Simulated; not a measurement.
# O2Eu2Se, r2SCAN with spin-orbit coupling: a self-consistent calculation at fixed positions

Program: an electronic-structure code (development build), plane waves with its own PAW datasets. The cell is a known structure type with other elements put in, at an estimated volume. It was generated, and needn't be a real material.

## Input

Lengths are in Å, energies in eV and positions fractional. Keys for the starting density, mixing and convergence are left out.

```yaml
crystal:
  lattice:
    - [4.052043, 0.0, 0.0]
    - [-2.026022, 3.509174, 0.0]
    - [0.0, 0.0, 7.205414]
  atoms:
    - { symbol: O, position: [0.3333, 0.6667, 0.62] }
    - { symbol: O, position: [0.6667, 0.3333, 0.38] }
    - { symbol: Eu, position: [0.3333, 0.6667, 0.29], spin: 7, spin_axis: [1.0, 0.0, 0.0] }
    - { symbol: Eu, position: [0.6667, 0.3333, 0.71], spin: 7, spin_axis: [1.0, 0.0, 0.0] }
    - { symbol: Se, position: [0.0, 0.0, 0.0] }
kpoints:
  mp_grid: { grid: [5, 5, 3], shift: [0.0, 0.0, 0.0] }
magnetization:
  noncollinear: true
  spin_orbit: true
scf:
  occupations: { method: fermi_dirac }
hamiltonian:
  pseudopotentials: { kind: paw_fr }
  xc: r2scan
basis:
  ecutwfc: 500
```

## Result

- Free energy: -24144.7024 eV per cell, -4828.9405 eV per atom (its zero depends on the PAW datasets)
- Energy extrapolated to zero smearing: -24144.6253 eV per cell
- Valence electrons: 62
- k-points at the start of the run: 38
- Spin: spinor wavefunctions
- Total spin moment of the cell: about (12.0, 0.0, 0.0) μB

Electrons near each atom are the smooth valence density's integral over a sphere (radii in Å: O 0.95, Eu 1.40, Se 1.40). The spheres may overlap, only waves up to 11 Å⁻¹ are summed, and the values aren't ionic charges. The spin moments are the program's own, under a smooth weight round each atom that overlaps its neighbours', so an atom can show some of a neighbour's spin and they needn't add up to the total.

| Atom | Electrons | Spin moment (x, y, z), μB |
|---|---|---|
| O 1 | 5.65 | -0.05, 0.00, 0.00 |
| O 2 | 5.65 | -0.05, 0.00, 0.00 |
| Eu 3 | 14.63 | 5.96, 0.00, 0.00 |
| Eu 4 | 14.63 | 5.96, 0.00, 0.00 |
| Se 5 | 15.06 | -0.18, 0.00, 0.00 |

Long-wave Fourier components of the smooth valence density, as its integral over the cell times exp(-iG·r), in electrons:

| h k l | d, Å | Re | Im |
|---|---|---|---|
| 0 0 1 | 7.205 | -0.98 | 0.00 |
| 0 0 2 | 3.603 | -6.56 | 0.00 |
| 0 1 0 | 3.509 | -3.93 | 0.00 |
| 1 -1 0 | 3.509 | -3.94 | 0.00 |
| 1 0 0 | 3.509 | -3.92 | 0.00 |
| 0 1 1 | 3.155 | 28.4 | 0.00 |
| 0 1 -1 | 3.155 | 6.10 | 0.00 |
| 1 -1 1 | 3.155 | 28.4 | 0.00 |
| 1 -1 -1 | 3.155 | 6.11 | 0.00 |
| 1 0 1 | 3.155 | 6.10 | 0.00 |
| 1 0 -1 | 3.155 | 28.4 | 0.00 |
| 0 1 2 | 2.514 | 16.5 | 0.00 |
| 0 1 -2 | 2.514 | 16.3 | 0.00 |
| 1 -1 2 | 2.514 | 16.5 | 0.00 |

This state isn't known to be the ground state.
